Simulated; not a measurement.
# B2H2, a composed functional: a self-consistent calculation at fixed positions

Program: an electronic-structure code (development build), plane waves with its own PAW datasets. The cell is a known structure type with other elements put in, at an estimated volume. It was generated, and needn't be a real material.

## Input

Lengths are in Å, energies in eV and positions fractional. Keys for the starting density, mixing and convergence are left out.

```yaml
crystal:
  lattice:
    - [3.19204, 0.0, 0.0]
    - [-1.59602, 2.76439, 0.0]
    - [0.0, 0.0, 4.500527]
  atoms:
    - { symbol: B, position: [0.3333, 0.6667, 0.075] }
    - { symbol: B, position: [0.6667, 0.3333, 0.925] }
    - { symbol: H, position: [0.3333, 0.6667, 0.337963] }
    - { symbol: H, position: [0.6667, 0.3333, 0.662037] }
kpoints:
  mp_grid: { grid: [4, 4, 3], shift: [0, 0, 0] }
magnetization:
  spin_polarized: false
scf:
  occupations: { method: methfessel_paxton, width: 0.0314 }
hamiltonian:
  pseudopotentials: { kind: paw }
  xc: { exchange: pbe, correlation: pbe, exx: { coeff: 0.338 } }
basis:
  ecutwfc: 420
```

## Result

The hybrid ran on the mesh above. Its free energy and density were then corrected to a 6×6×4 mesh, by adding the change that a PBE run showed between the two meshes.

- Free energy: -340.2071 eV per cell, -85.0518 eV per atom (its zero depends on the PAW datasets)
- Valence electrons: 8
- k-points at the start of the run: 17
- Spin: not polarised

Electrons near each atom are the smooth valence density's integral over a sphere (radii in Å: B 1.15, H 0.66). The spheres may overlap, only waves up to 11 Å⁻¹ are summed, and the values aren't ionic charges.

| Atom | Electrons |
|---|---|
| B 1 | 2.77 |
| B 2 | 2.77 |
| H 3 | 0.80 |
| H 4 | 0.80 |

Long-wave Fourier components of the smooth valence density, as its integral over the cell times exp(-iG·r), in electrons:

| h k l | d, Å | Re | Im |
|---|---|---|---|
| 0 0 1 | 4.500 | 2.65 | 0.00 |
| 1 0 0 | 2.764 | -1.78 | 0.00 |
| 0 1 0 | 2.764 | -1.78 | 0.00 |
| 1 -1 0 | 2.764 | -1.79 | 0.00 |
| 1 0 1 | 2.356 | -1.89 | 0.00 |
| 1 0 -1 | 2.356 | 1.11 | 0.00 |
| 0 1 1 | 2.356 | 1.11 | 0.00 |
| 0 1 -1 | 2.356 | -1.89 | 0.00 |
| 1 -1 1 | 2.356 | 1.11 | 0.00 |
| 1 -1 -1 | 2.356 | -1.90 | 0.00 |
| 0 1 2 | 1.745 | -0.10 | 0.00 |
| 0 1 -2 | 1.745 | 0.46 | 0.00 |
| 1 0 2 | 1.745 | 0.46 | 0.00 |
| 1 0 -2 | 1.745 | -0.10 | 0.00 |

This state isn't known to be the ground state.
